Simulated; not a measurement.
# Ba3In2Br2C5, r2SCAN: a self-consistent calculation at fixed positions

Program: an electronic-structure code (development build), plane waves with its own PAW datasets. The cell is a known structure type with other elements put in, then strained and with its atoms displaced. It was generated, and needn't be a real material.

## Input

Lengths are in Å, energies in eV and positions fractional. Keys for the starting density, mixing and convergence are left out.

```yaml
crystal:
  lattice:
    - [0.018897, 4.347616, -0.022462]
    - [4.390876, 0.018897, -0.018581]
    - [2.261345, 2.251506, -13.311215]
  atoms:
    - { symbol: Ba, position: [0.487466, 0.522276, 0.992126] }
    - { symbol: Ba, position: [0.339767, 0.334247, 0.320867] }
    - { symbol: Ba, position: [0.658159, 0.677096, 0.6853] }
    - { symbol: In, position: [0.053487, 0.106946, 0.841832] }
    - { symbol: In, position: [0.913986, 0.929369, 0.163581] }
    - { symbol: Br, position: [0.189988, 0.185479, 0.602948] }
    - { symbol: Br, position: [0.807103, 0.785271, 0.400966] }
    - { symbol: C, position: [0.575439, 0.090997, 0.811161] }
    - { symbol: C, position: [0.109099, 0.602966, 0.816813] }
    - { symbol: C, position: [0.402513, 0.914763, 0.177713] }
    - { symbol: C, position: [0.931886, 0.448164, 0.18082] }
    - { symbol: C, position: [0.032684, 0.036191, 0.999803] }
kpoints:
  mp_grid: { grid: [4, 4, 2], shift: [0.0, 0.0, 0.5] }
magnetization:
  spin_polarized: false
scf:
  occupations: { method: fermi_dirac }
  lower_state_search: "off"
hamiltonian:
  pseudopotentials: { kind: paw }
  xc: r2scan
basis:
  ecutwfc: 500
```

## Result

- Free energy: -35952.0368 eV per cell, -2996.0031 eV per atom (its zero depends on the PAW datasets)
- Energy extrapolated to zero smearing: -35951.9014 eV per cell
- Valence electrons: 90
- k-points at the start of the run: 16
- Spin: not polarised

Electrons near each atom are the smooth valence density's integral over a sphere (radii in Å: Ba 1.40, In 1.40, Br 1.40, C 1.06). The spheres may overlap, only waves up to 11 Å⁻¹ are summed, and the values aren't ionic charges.

| Atom | Electrons |
|---|---|
| Ba 1 | 7.38 |
| Ba 2 | 7.41 |
| Ba 3 | 7.45 |
| In 4 | 11.88 |
| In 5 | 11.89 |
| Br 6 | 6.16 |
| Br 7 | 6.16 |
| C 8 | 3.46 |
| C 9 | 3.45 |
| C 10 | 3.44 |
| C 11 | 3.45 |
| C 12 | 3.46 |

Long-wave Fourier components of the smooth valence density, as its integral over the cell times exp(-iG·r), in electrons:

| h k l | d, Å | Re | Im |
|---|---|---|---|
| 0 0 1 | 13.290 | 14.5 | 0.68 |
| 0 0 2 | 6.645 | -14.8 | 0.96 |
| 0 0 3 | 4.430 | -8.39 | 0.34 |
| 0 1 1 | 4.338 | 10.9 | -1.00 |
| 0 1 0 | 4.326 | 11.0 | -0.51 |
| 1 0 1 | 4.297 | 9.90 | -1.12 |
| 1 0 0 | 4.283 | 11.9 | -0.37 |
| 0 1 2 | 3.947 | 3.02 | -2.23 |
| 0 1 -1 | 3.921 | 0.81 | -0.62 |
| 1 0 2 | 3.919 | 1.28 | -1.48 |
| 1 0 -1 | 3.887 | 2.92 | -0.25 |
| 0 1 3 | 3.399 | -8.99 | 0.93 |
| 1 0 3 | 3.382 | -10.8 | -0.79 |
| 0 1 -2 | 3.371 | -11.4 | 1.88 |

This state isn't known to be the ground state.
